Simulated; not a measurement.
# Cd4P6Cl2, a composed functional: a self-consistent calculation at fixed positions

Program: an electronic-structure code (development build), plane waves with its own PAW datasets. The cell is a known structure type with other elements put in, then strained and with its atoms displaced. It was generated, and needn't be a real material.

## Input

Lengths are in Å, energies in eV and positions fractional. Keys for the starting density, mixing and convergence are left out.

```yaml
crystal:
  lattice:
    - [3.756427, 4.376181, 0.012091]
    - [3.71848, -4.342669, -0.013602]
    - [1.161441, -0.015186, -6.865404]
  atoms:
    - { symbol: Cd, position: [0.14444, 0.823546, 0.961099] }
    - { symbol: Cd, position: [0.888221, 0.199322, 0.488127] }
    - { symbol: Cd, position: [0.621642, 0.375531, 0.902725] }
    - { symbol: Cd, position: [0.340504, 0.658577, 0.406765] }
    - { symbol: P, position: [0.168094, 0.095559, 0.722537] }
    - { symbol: P, position: [0.071221, 0.199674, 0.190456] }
    - { symbol: P, position: [0.957426, 0.473245, 0.946752] }
    - { symbol: P, position: [0.533838, 0.10529, 0.429881] }
    - { symbol: P, position: [0.504067, 0.33185, 0.224276] }
    - { symbol: P, position: [0.312929, 0.448787, 0.752269] }
    - { symbol: Cl, position: [0.613458, 0.831881, 0.960596] }
    - { symbol: Cl, position: [0.828862, 0.608361, 0.459564] }
kpoints:
  mp_grid: { grid: [3, 3, 3], shift: [0.0, 0.5, 0.0] }
magnetization:
  spin_polarized: false
scf:
  occupations: { method: fermi_dirac, width: 0.0463 }
  lower_state_search: "off"
hamiltonian:
  pseudopotentials: { kind: paw }
  xc:
    exchange: { pbe: { weight: 1.0, kappa: 0.611, mu: 0.1225 } }
    correlation: { pbe: { weight: 1.0, beta: 0.0317 } }
basis:
  ecutwfc: 420
```

## Result

- Free energy: -39327.3635 eV per cell, -3277.2803 eV per atom (its zero depends on the PAW datasets)
- Energy extrapolated to zero smearing: -39327.3629 eV per cell
- Valence electrons: 124
- k-points at the start of the run: 14
- Spin: not polarised

Electrons near each atom are the smooth valence density's integral over a sphere (radii in Å: Cd 1.40, P 1.39, Cl 1.28). The spheres may overlap, only waves up to 11 Å⁻¹ are summed, and the values aren't ionic charges.

| Atom | Electrons |
|---|---|
| Cd 1 | 19.31 |
| Cd 2 | 19.41 |
| Cd 3 | 19.59 |
| Cd 4 | 18.75 |
| P 5 | 5.03 |
| P 6 | 4.58 |
| P 7 | 5.55 |
| P 8 | 5.30 |
| P 9 | 5.22 |
| P 10 | 5.01 |
| Cl 11 | 6.21 |
| Cl 12 | 6.25 |

Long-wave Fourier components of the smooth valence density, as its integral over the cell times exp(-iG·r), in electrons:

| h k l | d, Å | Re | Im |
|---|---|---|---|
| 0 0 1 | 6.865 | 0.87 | 3.24 |
| 1 0 0 | 5.655 | 0.43 | -2.68 |
| 0 1 0 | 5.602 | -12.1 | -2.84 |
| 1 0 1 | 4.659 | -10.7 | -2.10 |
| 0 1 1 | 4.648 | 6.49 | 9.59 |
| 1 -1 0 | 4.359 | -14.8 | -2.18 |
| 1 0 -1 | 4.121 | 0.30 | -4.17 |
| 0 1 -1 | 4.086 | -5.06 | 10.2 |
| 1 -1 -1 | 3.690 | -11.6 | -45.1 |
| 1 1 0 | 3.685 | 46.5 | -7.16 |
| 1 -1 1 | 3.670 | 21.8 | -37.5 |
| 1 1 1 | 3.499 | 0.07 | 10.1 |
| 0 0 2 | 3.433 | 40.1 | 40.3 |
| 0 1 2 | 3.114 | -6.19 | -6.26 |

This state isn't known to be the ground state.
